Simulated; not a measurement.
# Ba2Ti2O6, r2SCAN: a self-consistent calculation at fixed positions

Program: an electronic-structure code (development build), plane waves with its own PAW datasets. The cell matches entry 9014492 of the Crystallography Open Database, at 0.983 times its volume per atom.

## Input

Lengths are in Å, energies in eV and positions fractional. Keys for the starting density, mixing and convergence are left out.

```yaml
crystal:
  lattice:
    - [-7.92047902, 0.0, 0.0]
    - [0.0, -2.82117845, 2.83117153]
    - [0.0, 2.82117845, 2.83117153]
  atoms:
    - { symbol: Ba, position: [0.0, 0.0, 0.0] }
    - { symbol: Ba, position: [0.5, 0.0, 0.0] }
    - { symbol: Ti, position: [0.25, 0.517, 0.517] }
    - { symbol: Ti, position: [0.75, 0.517, 0.517] }
    - { symbol: O, position: [0.0, 0.489, 0.489] }
    - { symbol: O, position: [0.5, 0.489, 0.489] }
    - { symbol: O, position: [0.25, 0.99233, 0.50453] }
    - { symbol: O, position: [0.75, 0.99233, 0.50453] }
    - { symbol: O, position: [0.25, 0.50453, 0.99233] }
    - { symbol: O, position: [0.75, 0.50453, 0.99233] }
kpoints:
  mp_grid: { grid: [3, 5, 5], shift: [0.0, 0.5, 0.5] }
magnetization:
  spin_polarized: false
scf:
  occupations: { method: fermi_dirac }
hamiltonian:
  pseudopotentials: { kind: paw }
  xc: r2scan
basis:
  ecutwfc: 500
```

## Result

- Free energy: -20367.5935 eV per cell, -2036.7594 eV per atom (its zero depends on the PAW datasets)
- Energy extrapolated to zero smearing: -20367.5935 eV per cell
- Valence electrons: 80
- k-points at the start of the run: 18
- Spin: not polarised

Electrons near each atom are the smooth valence density's integral over a sphere (radii in Å: Ba 1.40, Ti 1.40, O 0.95). The spheres may overlap, only waves up to 11 Å⁻¹ are summed, and the values aren't ionic charges.

| Atom | Electrons |
|---|---|
| Ba 1 | 7.44 |
| Ba 2 | 7.44 |
| Ti 3 | 11.80 |
| Ti 4 | 11.80 |
| O 5 | 5.76 |
| O 6 | 5.76 |
| O 7 | 5.76 |
| O 8 | 5.76 |
| O 9 | 5.76 |
| O 10 | 5.76 |

Long-wave Fourier components of the smooth valence density, as its integral over the cell times exp(-iG·r), in electrons:

| h k l | d, Å | Re | Im |
|---|---|---|---|
| 0 0 1 | 3.997 | -16.9 | 1.94 |
| 0 1 0 | 3.997 | -16.9 | 1.94 |
| 2 0 0 | 3.960 | -17.0 | 0.00 |
| 0 1 1 | 2.831 | 10.6 | -2.11 |
| 0 1 -1 | 2.821 | 11.0 | 0.00 |
| 2 0 1 | 2.813 | 10.8 | -2.76 |
| 2 0 -1 | 2.813 | 10.8 | 2.76 |
| 2 1 0 | 2.813 | 10.8 | -2.76 |
| 2 -1 0 | 2.813 | 10.8 | 2.76 |
| 2 1 1 | 2.303 | 14.3 | 3.75 |
| 2 -1 -1 | 2.303 | 14.3 | -3.75 |
| 2 1 -1 | 2.298 | 14.1 | 0.00 |
| 2 -1 1 | 2.298 | 14.1 | 0.00 |
| 0 0 2 | 1.998 | 29.3 | -0.89 |

This state isn't known to be the ground state.
